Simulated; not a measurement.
# Rh3ZnB2, PBE: a self-consistent calculation at fixed positions

Program: an electronic-structure code (development build), plane waves with its own PAW datasets. The cell is a known structure type with other elements put in, then strained and with its atoms displaced. It was generated, and needn't be a real material.

## Input

Lengths are in Å, energies in eV and positions fractional. Keys for the starting density, mixing and convergence are left out.

```yaml
crystal:
  lattice:
    - [4.958186, 0.012981, -0.055822]
    - [-2.467851, 4.310483, 0.016461]
    - [-0.031978, -0.007574, 2.885415]
  atoms:
    - { symbol: Rh, position: [0.495997, 0.001032, 0.456879] }
    - { symbol: Rh, position: [0.516677, 0.523125, 0.53889] }
    - { symbol: Rh, position: [0.967938, 0.448338, 0.498242] }
    - { symbol: Zn, position: [0.964384, 0.982493, 0.999756] }
    - { symbol: B, position: [0.326215, 0.610187, 0.048002] }
    - { symbol: B, position: [0.670384, 0.352415, 0.049251] }
kpoints:
  mp_grid: { grid: [4, 4, 6], shift: [0.0, 0.5, 0.5] }
magnetization:
  spin_polarized: false
scf:
  occupations: { method: fermi_dirac }
  lower_state_search: "off"
hamiltonian:
  pseudopotentials: { kind: paw }
  xc: pbe
basis:
  ecutwfc: 420
```

## Result

- Free energy: -22836.6522 eV per cell, -3806.1087 eV per atom (its zero depends on the PAW datasets)
- Energy extrapolated to zero smearing: -22836.6212 eV per cell
- Valence electrons: 69
- k-points at the start of the run: 48
- Spin: not polarised

Electrons near each atom are the smooth valence density's integral over a sphere (radii in Å: Rh 1.40, Zn 1.40, B 1.15). The spheres may overlap, only waves up to 11 Å⁻¹ are summed, and the values aren't ionic charges.

| Atom | Electrons |
|---|---|
| Rh 1 | 17.19 |
| Rh 2 | 17.65 |
| Rh 3 | 17.48 |
| Zn 4 | 11.29 |
| B 5 | 3.84 |
| B 6 | 4.13 |

Long-wave Fourier components of the smooth valence density, as its integral over the cell times exp(-iG·r), in electrons:

| h k l | d, Å | Re | Im |
|---|---|---|---|
| 0 1 0 | 4.317 | -5.52 | -1.69 |
| 1 0 0 | 4.309 | -5.93 | 5.94 |
| 1 -1 0 | 4.290 | -4.81 | 3.01 |
| 0 0 1 | 2.885 | -19.7 | -1.25 |
| 1 1 0 | 2.494 | 0.93 | -4.16 |
| 1 -2 0 | 2.483 | -0.46 | -6.22 |
| 2 -1 0 | 2.479 | 0.03 | 2.60 |
| 1 0 -1 | 2.422 | 14.8 | -1.22 |
| 1 -1 -1 | 2.413 | 15.3 | -5.01 |
| 0 1 -1 | 2.404 | 14.6 | 6.09 |
| 0 1 1 | 2.393 | 13.7 | -1.59 |
| 1 -1 1 | 2.376 | 14.8 | 4.42 |
| 1 0 1 | 2.373 | 14.0 | -0.31 |
| 0 2 0 | 2.158 | 27.1 | 3.72 |

This state isn't known to be the ground state.
